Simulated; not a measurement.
# Tb2P2, r2SCAN +U: a self-consistent calculation at fixed positions

Program: an electronic-structure code (development build), plane waves with its own PAW datasets. The cell is a known structure type with other elements put in, at an estimated volume. It was generated, and needn't be a real material.

## Input

Lengths are in Å, energies in eV and positions fractional. Keys for the starting density, mixing and convergence are left out.

```yaml
crystal:
  lattice:
    - [5.64114205, 2.82057103, 2.82057103]
    - [2.82057103, 5.64114205, 2.82057103]
    - [2.82057103, 2.82057103, 5.64114205]
  atoms:
    - { symbol: Tb, position: [0.0, 0.0, 0.0], spin: 6.0 }
    - { symbol: Tb, position: [0.5, 0.5, 0.5], spin: -6.0 }
    - { symbol: P, position: [0.25, 0.25, 0.25] }
    - { symbol: P, position: [0.75, 0.75, 0.75] }
kpoints:
  mp_grid: { grid: [5, 5, 5], shift: [0.5, 0.5, 0.5] }
magnetization:
  spin_polarized: true
scf:
  occupations: { method: fermi_dirac, width: 0.0154 }
hamiltonian:
  pseudopotentials: { kind: paw }
  xc: r2scan
  hubbard:
    projectors: all-electron-ortho-atomic
    sites: [{ species: Tb, l: f, u_eff: 5.24 }]
basis:
  ecutwfc: 500
```

## Result

- Free energy: -21439.0855 eV per cell, -5359.7714 eV per atom (its zero depends on the PAW datasets)
- Energy extrapolated to zero smearing: -21439.0852 eV per cell
- Valence electrons: 48
- k-points at the start of the run: 19
- Spin: collinear
- Total spin moment of the cell: about 0.0 μB

Electrons near each atom are the smooth valence density's integral over a sphere (radii in Å: Tb 1.40, P 1.39). The spheres may overlap, only waves up to 11 Å⁻¹ are summed, and the values aren't ionic charges. The spin moments are the program's own, from other spheres that don't overlap.

| Atom | Electrons | Spin moment, μB |
|---|---|---|
| Tb 1 | 16.70 | 6.05 |
| Tb 2 | 16.70 | -6.05 |
| P 3 | 4.71 | 0.00 |
| P 4 | 4.71 | 0.00 |

Long-wave Fourier components of the smooth valence density, as its integral over the cell times exp(-iG·r), in electrons:

| h k l | d, Å | Re | Im |
|---|---|---|---|
| 2 2 2 | 3.257 | 20.0 | 0.00 |
| 0 1 1 | 3.257 | 20.0 | 0.00 |
| 1 1 0 | 3.257 | 20.0 | 0.00 |
| 1 0 1 | 3.257 | 20.0 | 0.00 |
| 1 1 2 | 2.821 | 25.0 | 0.00 |
| 1 2 1 | 2.821 | 25.0 | 0.00 |
| 2 1 1 | 2.821 | 25.0 | 0.00 |
| 3 2 3 | 1.994 | 15.7 | 0.00 |
| 3 3 2 | 1.994 | 15.7 | 0.00 |
| 2 3 3 | 1.994 | 15.7 | 0.00 |
| 0 1 -1 | 1.994 | 15.7 | 0.00 |
| 1 0 -1 | 1.994 | 15.7 | 0.00 |
| 1 -1 0 | 1.994 | 15.7 | 0.00 |
| 3 4 3 | 1.701 | 12.1 | 0.00 |

This state isn't known to be the ground state. An open f shell has many self-consistent states, and a run often ends in a higher one.
